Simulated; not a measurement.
# Li2S, r2SCAN: a self-consistent calculation at fixed positions

Program: an electronic-structure code (development build), plane waves with its own PAW datasets. The cell matches entry 1539542 of the Crystallography Open Database, at 0.999 times its volume per atom.

## Input

Lengths are in Å, energies in eV and positions fractional. Keys for the starting density, mixing and convergence are left out.

```yaml
crystal:
  lattice:
    - [0.0, 2.86026607, 2.86026607]
    - [2.86026607, 0.0, 2.86026607]
    - [2.86026607, 2.86026607, 0.0]
  atoms:
    - { symbol: Li, position: [0.25, 0.25, 0.25] }
    - { symbol: Li, position: [0.75, 0.75, 0.75] }
    - { symbol: S, position: [0.0, 0.0, 0.0] }
kpoints:
  mp_grid: { grid: [5, 5, 5], shift: [0.0, 0.0, 0.0] }
magnetization:
  spin_polarized: false
scf:
  occupations: { method: cold, width: 0.0616 }
  lower_state_search: "off"
hamiltonian:
  pseudopotentials: { kind: paw }
  xc: r2scan
basis:
  ecutwfc: 500
```

## Result

- Free energy: -1320.6134 eV per cell, -440.2045 eV per atom (its zero depends on the PAW datasets)
- Energy extrapolated to zero smearing: -1320.6134 eV per cell
- Valence electrons: 12
- k-points at the start of the run: 10
- Spin: not polarised

Electrons near each atom are the smooth valence density's integral over a sphere (radii in Å: Li 1.40, S 1.32). The spheres may overlap, only waves up to 11 Å⁻¹ are summed, and the values aren't ionic charges.

| Atom | Electrons |
|---|---|
| Li 1 | 2.86 |
| Li 2 | 2.86 |
| S 3 | 5.43 |

Long-wave Fourier components of the smooth valence density, as its integral over the cell times exp(-iG·r), in electrons:

| h k l | d, Å | Re | Im |
|---|---|---|---|
| 0 0 1 | 3.303 | 3.18 | 0.00 |
| 0 1 0 | 3.303 | 3.18 | 0.00 |
| 1 0 0 | 3.303 | 3.18 | 0.00 |
| 1 1 1 | 3.303 | 3.18 | 0.00 |
| 0 1 1 | 2.860 | -1.15 | 0.00 |
| 1 0 1 | 2.860 | -1.15 | 0.00 |
| 1 1 0 | 2.860 | -1.15 | 0.00 |
| 1 2 1 | 2.022 | 3.80 | 0.00 |
| 2 1 1 | 2.022 | 3.80 | 0.00 |
| 0 1 -1 | 2.022 | 3.80 | 0.00 |
| 1 0 -1 | 2.022 | 3.80 | 0.00 |
| 1 1 2 | 2.022 | 3.80 | 0.00 |
| 1 -1 0 | 2.022 | 3.80 | 0.00 |
| 0 1 2 | 1.725 | 0.21 | 0.00 |

This state isn't known to be the ground state.
